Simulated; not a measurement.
# Gd4Ni2Si4, r2SCAN: a self-consistent calculation at fixed positions

Program: an electronic-structure code (development build), plane waves with its own PAW datasets. The cell is disordered. It was generated, and needn't be a real material.

## Input

Lengths are in Å, energies in eV and positions fractional. Keys for the starting density, mixing and convergence are left out.

```yaml
crystal:
  lattice:
    - [5.327832, -0.251582, -0.720997]
    - [0.722785, 6.42933, -0.415445]
    - [-0.794507, -0.265384, 6.456917]
  atoms:
    - { symbol: Gd, position: [0.563592, 0.816346, 0.758248] }
    - { symbol: Gd, position: [0.164285, 0.770329, 0.064535] }
    - { symbol: Ni, position: [0.935601, 0.13609, 0.866232] }
    - { symbol: Ni, position: [0.563755, 0.065739, 0.211807] }
    - { symbol: Si, position: [0.250987, 0.436598, 0.3172] }
    - { symbol: Si, position: [0.49142, 0.385918, 0.656969] }
    - { symbol: Si, position: [0.937557, 0.639332, 0.513386] }
    - { symbol: Si, position: [0.119167, 0.424621, 0.775956] }
    - { symbol: Gd, position: [0.085951, 0.092777, 0.467495] }
    - { symbol: Gd, position: [0.692547, 0.459148, 0.1034] }
kpoints:
  mp_grid: { grid: [4, 3, 3], shift: [0.5, 0.0, 0.0] }
magnetization:
  spin_polarized: false
scf:
  occupations: { method: fermi_dirac, width: 0.0258 }
  lower_state_search: standard
hamiltonian:
  pseudopotentials: { kind: paw }
  xc: r2scan
basis:
  ecutwfc: 500
```

## Result

- Free energy: -51598.7056 eV per cell, -5159.8706 eV per atom (its zero depends on the PAW datasets)
- Energy extrapolated to zero smearing: -51598.6960 eV per cell
- Valence electrons: 124
- k-points at the start of the run: 18
- Spin: not polarised

Electrons near each atom are the smooth valence density's integral over a sphere (radii in Å: Gd 1.40, Ni 1.38, Si 1.40). The spheres may overlap, only waves up to 11 Å⁻¹ are summed, and the values aren't ionic charges.

| Atom | Electrons |
|---|---|
| Gd 1 | 15.91 |
| Gd 2 | 16.01 |
| Ni 3 | 17.49 |
| Ni 4 | 17.29 |
| Si 5 | 3.42 |
| Si 6 | 3.49 |
| Si 7 | 3.35 |
| Si 8 | 3.64 |
| Gd 9 | 15.95 |
| Gd 10 | 15.95 |

Long-wave Fourier components of the smooth valence density, as its integral over the cell times exp(-iG·r), in electrons:

| h k l | d, Å | Re | Im |
|---|---|---|---|
| 0 1 0 | 6.432 | 22.8 | -4.59 |
| 0 0 1 | 6.268 | 22.0 | -3.95 |
| 1 0 0 | 5.204 | 3.16 | 8.48 |
| 0 1 -1 | 4.739 | 0.16 | 5.19 |
| 1 0 -1 | 4.597 | -1.17 | 2.07 |
| 0 1 1 | 4.274 | -12.8 | 9.71 |
| 1 1 0 | 4.137 | 15.9 | -16.8 |
| 1 1 -1 | 3.961 | 0.75 | 2.42 |
| 1 -1 0 | 3.960 | -5.50 | 7.78 |
| 1 0 1 | 3.594 | -5.33 | 21.1 |
| 1 -1 -1 | 3.552 | 11.1 | -23.1 |
| 0 2 0 | 3.216 | 5.17 | -16.2 |
| 1 -1 1 | 3.175 | -48.5 | 12.4 |
| 0 0 2 | 3.134 | -5.61 | -5.56 |

This state isn't known to be the ground state.
